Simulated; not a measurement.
# O18B12, r2SCAN: a self-consistent calculation at fixed positions

Program: an electronic-structure code (development build), plane waves with its own PAW datasets. The cell is a slab in vacuum. It was generated, and needn't be a real material.

## Input

Lengths are in Å, energies in eV and positions fractional. Keys for the starting density, mixing and convergence are left out.

```yaml
crystal:
  lattice:
    - [4.23833, 0.0, 0.0]
    - [0.000679, 8.149026, 0.0]
    - [0.0, 0.0, 14.674118]
  atoms:
    - { symbol: O, position: [0.032327, 0.129853, 0.183411] }
    - { symbol: O, position: [0.525979, 0.130238, 0.435503] }
    - { symbol: O, position: [0.747291, 0.461362, 0.1993] }
    - { symbol: O, position: [0.250494, 0.462761, 0.450198] }
    - { symbol: O, position: [0.432051, 0.793426, 0.011465] }
    - { symbol: O, position: [0.92987, 0.793563, 0.263178] }
    - { symbol: O, position: [0.522424, 0.872903, 0.163652] }
    - { symbol: O, position: [0.02714, 0.870533, 0.413822] }
    - { symbol: O, position: [0.245996, 0.539893, 0.149741] }
    - { symbol: O, position: [0.75139, 0.53808, 0.399769] }
    - { symbol: O, position: [0.425836, 0.208836, 0.084962] }
    - { symbol: O, position: [0.922454, 0.207759, 0.336265] }
    - { symbol: O, position: [0.823339, 0.33525, 0.009841] }
    - { symbol: O, position: [0.320852, 0.335522, 0.259885] }
    - { symbol: O, position: [0.824562, 0.66778, 0.089278] }
    - { symbol: O, position: [0.321381, 0.665181, 0.341951] }
    - { symbol: O, position: [0.05907, 0.000762, 0.049234] }
    - { symbol: O, position: [0.559107, 0.000713, 0.300137] }
    - { symbol: B, position: [0.586107, 0.226024, 0.007178] }
    - { symbol: B, position: [0.092864, 0.223226, 0.258874] }
    - { symbol: B, position: [0.931176, 0.557071, 0.147421] }
    - { symbol: B, position: [0.434024, 0.552694, 0.39764] }
    - { symbol: B, position: [0.680459, 0.890364, 0.24277] }
    - { symbol: B, position: [0.183377, 0.889766, 0.49245] }
    - { symbol: B, position: [0.584036, 0.774194, 0.090306] }
    - { symbol: B, position: [0.086666, 0.773709, 0.341267] }
    - { symbol: B, position: [0.439698, 0.437445, 0.199163] }
    - { symbol: B, position: [0.932671, 0.441143, 0.451808] }
    - { symbol: B, position: [0.181853, 0.107279, 0.108555] }
    - { symbol: B, position: [0.68016, 0.111673, 0.359509] }
kpoints:
  mp_grid: { grid: [4, 3, 1], shift: [0.0, 0.5, 0.0] }
magnetization:
  spin_polarized: false
scf:
  occupations: { method: fermi_dirac }
  lower_state_search: "off"
hamiltonian:
  pseudopotentials: { kind: paw }
  xc: r2scan
basis:
  ecutwfc: 500
```

## Result

- Free energy: -12119.9148 eV per cell, -403.9972 eV per atom (its zero depends on the PAW datasets)
- Energy extrapolated to zero smearing: -12119.8106 eV per cell
- Valence electrons: 144
- k-points at the start of the run: 7
- Spin: not polarised

Electrons near each atom are the smooth valence density's integral over a sphere (radii in Å: O 0.95, B 1.15). The spheres may overlap, only waves up to 11 Å⁻¹ are summed, and the values aren't ionic charges.

| Atom | Electrons |
|---|---|
| O 1 | 6.17 |
| O 2 | 5.78 |
| O 3 | 6.17 |
| O 4 | 6.10 |
| O 5 | 5.60 |
| O 6 | 6.14 |
| O 7 | 6.11 |
| O 8 | 6.08 |
| O 9 | 6.11 |
| O 10 | 6.08 |
| O 11 | 6.07 |
| O 12 | 6.13 |
| O 13 | 5.70 |
| O 14 | 6.18 |
| O 15 | 6.13 |
| O 16 | 6.17 |
| O 17 | 5.68 |
| O 18 | 6.14 |
| B 19 | 4.36 |
| B 20 | 5.59 |
| B 21 | 5.80 |
| B 22 | 5.86 |
| B 23 | 5.67 |
| B 24 | 3.16 |
| B 25 | 5.64 |
| B 26 | 5.74 |
| B 27 | 5.78 |
| B 28 | 4.21 |
| B 29 | 5.93 |
| B 30 | 5.91 |

Long-wave Fourier components of the smooth valence density, as its integral over the cell times exp(-iG·r), in electrons:

| h k l | d, Å | Re | Im |
|---|---|---|---|
| 0 0 1 | 14.674 | 7.54 | -89.3 |
| 0 1 0 | 8.149 | -0.37 | -0.14 |
| 0 0 2 | 7.337 | 0.61 | 0.04 |
| 0 1 1 | 7.124 | 4.40 | -0.42 |
| 0 1 -1 | 7.124 | 3.55 | -2.02 |
| 0 1 2 | 5.453 | 0.14 | -0.01 |
| 0 1 -2 | 5.453 | 0.05 | 0.21 |
| 0 0 3 | 4.891 | 5.90 | -26.2 |
| 1 0 0 | 4.238 | -0.08 | -0.41 |
| 0 1 3 | 4.194 | 13.7 | 3.09 |
| 0 1 -3 | 4.194 | 5.80 | -2.20 |
| 0 2 0 | 4.074 | -0.51 | 0.28 |
| 1 0 1 | 4.072 | -1.94 | 3.43 |
| 1 0 -1 | 4.072 | -2.75 | 5.70 |

This state isn't known to be the ground state.
